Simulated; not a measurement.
# Ir2Sn4, PBE: a self-consistent calculation at fixed positions

Program: an electronic-structure code (development build), plane waves with its own PAW datasets. The cell is strained, with displaced atoms. It was generated, and needn't be a real material.

## Input

Lengths are in Å, energies in eV and positions fractional. Keys for the starting density, mixing and convergence are left out.

```yaml
crystal:
  lattice:
    - [-3.263939, 6.53996, 3.207582]
    - [3.259423, -0.022129, 3.247324]
    - [3.262984, 3.282347, -0.02569]
  atoms:
    - { symbol: Ir, position: [0.993235, 0.940804, 0.005336] }
    - { symbol: Ir, position: [0.497199, 0.521689, 0.002766] }
    - { symbol: Sn, position: [0.120445, 0.373257, 0.291493] }
    - { symbol: Sn, position: [0.638338, 0.894303, 0.205365] }
    - { symbol: Sn, position: [0.378583, 0.134809, 0.758896] }
    - { symbol: Sn, position: [0.86235, 0.64307, 0.773617] }
kpoints:
  mp_grid: { grid: [3, 5, 5], shift: [0.0, 0.0, 0.5] }
magnetization:
  spin_polarized: false
scf:
  occupations: { method: fermi_dirac, width: 0.0423 }
  lower_state_search: "off"
hamiltonian:
  pseudopotentials: { kind: paw }
  xc: pbe
basis:
  ecutwfc: 420
```

## Result

- Free energy: -47968.3325 eV per cell, -7994.7221 eV per atom (its zero depends on the PAW datasets)
- Energy extrapolated to zero smearing: -47968.3232 eV per cell
- Valence electrons: 90
- k-points at the start of the run: 38
- Spin: not polarised

Electrons near each atom are the smooth valence density's integral over a sphere (radii in Å: Ir 1.40, Sn 1.40). The spheres may overlap, only waves up to 11 Å⁻¹ are summed, and the values aren't ionic charges.

| Atom | Electrons |
|---|---|
| Ir 1 | 16.09 |
| Ir 2 | 16.00 |
| Sn 3 | 12.26 |
| Sn 4 | 12.29 |
| Sn 5 | 12.22 |
| Sn 6 | 12.36 |

Long-wave Fourier components of the smooth valence density, as its integral over the cell times exp(-iG·r), in electrons:

| h k l | d, Å | Re | Im |
|---|---|---|---|
| 1 0 0 | 7.508 | 0.07 | 2.23 |
| 1 0 1 | 3.968 | -2.97 | 3.12 |
| 0 1 0 | 3.937 | 0.52 | 5.61 |
| 0 1 1 | 3.929 | 1.58 | 9.92 |
| 0 0 1 | 3.790 | 26.4 | -0.02 |
| 1 -1 0 | 3.784 | 25.1 | -1.92 |
| 2 0 0 | 3.754 | 21.9 | 1.49 |
| 1 1 1 | 3.750 | 21.4 | 2.90 |
| 2 0 1 | 3.281 | -13.0 | 2.33 |
| 1 -1 -1 | 3.262 | -12.7 | -5.35 |
| 1 1 0 | 3.250 | -14.0 | 5.51 |
| 2 -1 0 | 3.007 | 0.46 | -2.36 |
| 1 0 -1 | 2.998 | -2.62 | 5.47 |
| 2 1 1 | 2.976 | 0.52 | 4.54 |

This state isn't known to be the ground state.
